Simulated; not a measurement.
# Rh2Li2O4, PBE: a self-consistent calculation at fixed positions

Program: an electronic-structure code (development build), plane waves with its own PAW datasets. The cell is strained, with displaced atoms. It was generated, and needn't be a real material.

## Input

Lengths are in Å, energies in eV and positions fractional. Keys for the starting density, mixing and convergence are left out.

```yaml
crystal:
  lattice:
    - [4.527605, 2.603337, 0.000608]
    - [-1.513096, 2.610083, 0.000762]
    - [-1.51127, 0.87247, 4.758064]
  atoms:
    - { symbol: Rh, position: [0.052826, 0.006286, 0.028207] }
    - { symbol: Rh, position: [0.489304, 0.514354, 4.0e-06] }
    - { symbol: Li, position: [0.254751, 0.276958, 0.495732] }
    - { symbol: Li, position: [0.782915, 0.746167, 0.51869] }
    - { symbol: O, position: [0.140199, 0.622695, 0.734852] }
    - { symbol: O, position: [0.619783, 0.172846, 0.768725] }
    - { symbol: O, position: [0.374053, 0.908241, 0.24847] }
    - { symbol: O, position: [0.85378, 0.38241, 0.246269] }
kpoints:
  mp_grid: { grid: [4, 6, 4], shift: [0.0, 0.5, 0.5] }
magnetization:
  spin_polarized: false
scf:
  occupations: { method: fermi_dirac }
  lower_state_search: "off"
hamiltonian:
  pseudopotentials: { kind: paw }
  xc: pbe
basis:
  ecutwfc: 420
```

## Result

- Free energy: -15482.9635 eV per cell, -1935.3704 eV per atom (its zero depends on the PAW datasets)
- Energy extrapolated to zero smearing: -15482.9394 eV per cell
- Valence electrons: 64
- k-points at the start of the run: 48
- Spin: not polarised

Electrons near each atom are the smooth valence density's integral over a sphere (radii in Å: Rh 1.40, Li 1.40, O 0.95). The spheres may overlap, only waves up to 11 Å⁻¹ are summed, and the values aren't ionic charges.

| Atom | Electrons |
|---|---|
| Rh 1 | 16.62 |
| Rh 2 | 16.72 |
| Li 3 | 3.49 |
| Li 4 | 3.34 |
| O 5 | 5.68 |
| O 6 | 5.64 |
| O 7 | 5.78 |
| O 8 | 5.61 |

Long-wave Fourier components of the smooth valence density, as the integral over the cell of the density times exp(-iG·r), in electrons:

| h k l | d, Å | Re | Im |
|---|---|---|---|
| 1 0 0 | 5.138 | -1.33 | -5.63 |
| 0 0 1 | 4.758 | 23.0 | -2.22 |
| 1 0 -1 | 3.853 | -1.76 | -1.93 |
| 1 0 1 | 3.215 | -1.83 | -5.33 |
| 0 1 1 | 2.876 | 0.65 | -3.58 |
| 0 1 0 | 2.875 | -1.00 | -0.84 |
| 1 -1 -1 | 2.574 | 15.4 | 0.12 |
| 2 0 0 | 2.569 | 11.6 | -3.70 |
| 1 1 0 | 2.566 | 15.3 | -2.90 |
| 1 -1 0 | 2.456 | 5.56 | -3.67 |
| 2 0 -1 | 2.452 | 4.85 | -4.16 |
| 1 1 1 | 2.450 | 4.65 | -3.90 |
| 0 0 2 | 2.379 | 5.21 | -3.40 |
| 1 0 -2 | 2.324 | 1.56 | 0.76 |

This state isn't known to be the ground state.
